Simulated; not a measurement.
# Br4Be2Ge2Li2In2, r2SCAN: a self-consistent calculation at fixed positions

Program: an electronic-structure code (development build), plane waves with its own PAW datasets. The cell is a stack of two films. It was generated, and needn't be a real material.

## Input

Lengths are in Å, energies in eV and positions fractional. Keys for the starting density, mixing and convergence are left out.

```yaml
crystal:
  lattice:
    - [5.101253, -0.005594, -0.023058]
    - [0.006624, -5.986766, 0.049132]
    - [-0.046224, -0.083182, 10.273844]
  atoms:
    - { symbol: Br, position: [0.358504, 0.013036, 0.371662] }
    - { symbol: Br, position: [0.957888, 0.078464, 0.13588] }
    - { symbol: Br, position: [0.370807, 0.524949, 0.121811] }
    - { symbol: Br, position: [0.912279, 0.574704, 0.391738] }
    - { symbol: Be, position: [0.173912, 0.298767, 0.253958] }
    - { symbol: Be, position: [0.164541, 0.810163, 0.262819] }
    - { symbol: Ge, position: [0.414017, 0.09612, 0.661827] }
    - { symbol: Ge, position: [0.845933, 0.596378, 0.879852] }
    - { symbol: Li, position: [0.881421, 0.364556, 0.642129] }
    - { symbol: Li, position: [0.34384, 0.822837, 0.914962] }
    - { symbol: In, position: [0.899095, 0.854443, 0.65012] }
    - { symbol: In, position: [0.384081, 0.348039, 0.882937] }
kpoints:
  mp_grid: { grid: [4, 3, 2], shift: [0.0, 0.0, 0.0] }
magnetization:
  spin_polarized: false
scf:
  occupations: { method: cold, width: 0.0101 }
  lower_state_search: "off"
hamiltonian:
  pseudopotentials: { kind: paw }
  xc: r2scan
basis:
  ecutwfc: 500
```

## Result

- Free energy: -31600.9129 eV per cell, -2633.4094 eV per atom (its zero depends on the PAW datasets)
- Energy extrapolated to zero smearing: -31600.9129 eV per cell
- Valence electrons: 92
- k-points at the start of the run: 14
- Spin: not polarised

Electrons near each atom are the smooth valence density's integral over a sphere (radii in Å: Br 1.40, Be 1.31, Ge 1.40, Li 1.40, In 1.40). The spheres may overlap, only waves up to 11 Å⁻¹ are summed, and the values aren't ionic charges.

| Atom | Electrons |
|---|---|
| Br 1 | 6.28 |
| Br 2 | 6.19 |
| Br 3 | 6.22 |
| Br 4 | 6.11 |
| Be 5 | 1.95 |
| Be 6 | 2.11 |
| Ge 7 | 12.72 |
| Ge 8 | 12.77 |
| Li 9 | 2.46 |
| Li 10 | 2.46 |
| In 11 | 11.36 |
| In 12 | 11.44 |

Long-wave Fourier components of the smooth valence density, as its integral over the cell times exp(-iG·r), in electrons:

| h k l | d, Å | Re | Im |
|---|---|---|---|
| 0 0 1 | 10.273 | 4.53 | 21.1 |
| 0 1 0 | 5.986 | -0.10 | 0.40 |
| 0 1 1 | 5.209 | -19.4 | -1.08 |
| 0 0 2 | 5.136 | -8.42 | 1.74 |
| 0 1 -1 | 5.136 | -19.9 | -3.53 |
| 1 0 0 | 5.101 | 1.31 | -2.98 |
| 1 0 -1 | 4.585 | 3.78 | 2.86 |
| 1 0 1 | 4.552 | -8.85 | -5.98 |
| 0 1 2 | 3.930 | -11.4 | -22.5 |
| 1 1 0 | 3.887 | -20.7 | 9.39 |
| 1 -1 0 | 3.878 | 10.0 | -25.9 |
| 0 1 -2 | 3.867 | -4.14 | 26.5 |
| 1 -1 -1 | 3.649 | -8.65 | 0.71 |
| 1 1 1 | 3.640 | -2.29 | -15.4 |

This state isn't known to be the ground state.
